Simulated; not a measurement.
# In3Tb3Pd3, a composed functional: a self-consistent calculation at fixed positions

Program: an electronic-structure code (development build), plane waves with its own PAW datasets. The cell is a known structure type with other elements put in, at an estimated volume. It was generated, and needn't be a real material.

## Input

Lengths are in Å, energies in eV and positions fractional. Keys for the starting density, mixing and convergence are left out.

```yaml
crystal:
  lattice:
    - [3.766631, 6.523995, 0.0]
    - [-3.766631, 6.523995, 0.0]
    - [0.0, 0.0, 3.869967]
  atoms:
    - { symbol: In, position: [0.245, 0.755, 0.0] }
    - { symbol: In, position: [0.755, 0.0, 0.0] }
    - { symbol: In, position: [0.0, 0.245, 0.0] }
    - { symbol: Tb, position: [0.585, 0.415, 0.5] }
    - { symbol: Tb, position: [0.415, 0.0, 0.5] }
    - { symbol: Tb, position: [0.0, 0.585, 0.5] }
    - { symbol: Pd, position: [0.0, 0.0, 0.5] }
    - { symbol: Pd, position: [0.3333, 0.3334, 0.0] }
    - { symbol: Pd, position: [0.6667, 0.6666, 0.0] }
kpoints:
  mp_grid: { grid: [3, 3, 5], shift: [0.0, 0.0, 0.0] }
magnetization:
  spin_polarized: false
scf:
  occupations: { method: methfessel_paxton, width: 0.0593 }
  lower_state_search: "off"
hamiltonian:
  pseudopotentials: { kind: paw }
  xc: { exchange: { pbe: 0.14, rpbe: 0.86 }, correlation: lda }
basis:
  ecutwfc: 420
```

## Result

- Free energy: -68151.6851 eV per cell, -7572.4095 eV per atom (its zero depends on the PAW datasets)
- Energy extrapolated to zero smearing: -68151.6892 eV per cell
- Valence electrons: 150
- k-points at the start of the run: 12
- Spin: not polarised

Electrons near each atom are the smooth valence density's integral over a sphere (radii in Å: In 1.40, Tb 1.40, Pd 1.40). The spheres may overlap, only waves up to 11 Å⁻¹ are summed, and the values aren't ionic charges.

| Atom | Electrons |
|---|---|
| In 1 | 11.69 |
| In 2 | 11.68 |
| In 3 | 11.69 |
| Tb 4 | 16.94 |
| Tb 5 | 16.95 |
| Tb 6 | 16.94 |
| Pd 7 | 17.60 |
| Pd 8 | 17.43 |
| Pd 9 | 17.43 |

Long-wave Fourier components of the smooth valence density, as its integral over the cell times exp(-iG·r), in electrons:

| h k l | d, Å | Re | Im |
|---|---|---|---|
| 1 0 0 | 6.524 | 0.02 | 0.00 |
| 1 1 0 | 6.524 | 0.02 | 0.00 |
| 0 0 1 | 3.870 | 0.20 | 0.00 |
| 1 2 0 | 3.767 | 15.5 | -8.19 |
| 1 -1 0 | 3.767 | 15.5 | -8.19 |
| 2 1 0 | 3.767 | 15.5 | 8.19 |
| 0 1 1 | 3.328 | -7.57 | 0.00 |
| 0 1 -1 | 3.328 | -7.57 | 0.00 |
| 1 0 1 | 3.328 | -7.53 | 0.00 |
| 1 0 -1 | 3.328 | -7.53 | 0.00 |
| 1 1 1 | 3.328 | -7.53 | 0.00 |
| 1 1 -1 | 3.328 | -7.53 | 0.00 |
| 0 2 0 | 3.262 | 16.3 | 0.00 |
| 2 0 0 | 3.262 | 16.2 | 0.00 |

A later search on this cell and these settings reached a state 21 meV per atom lower, so the state above isn't the ground state.
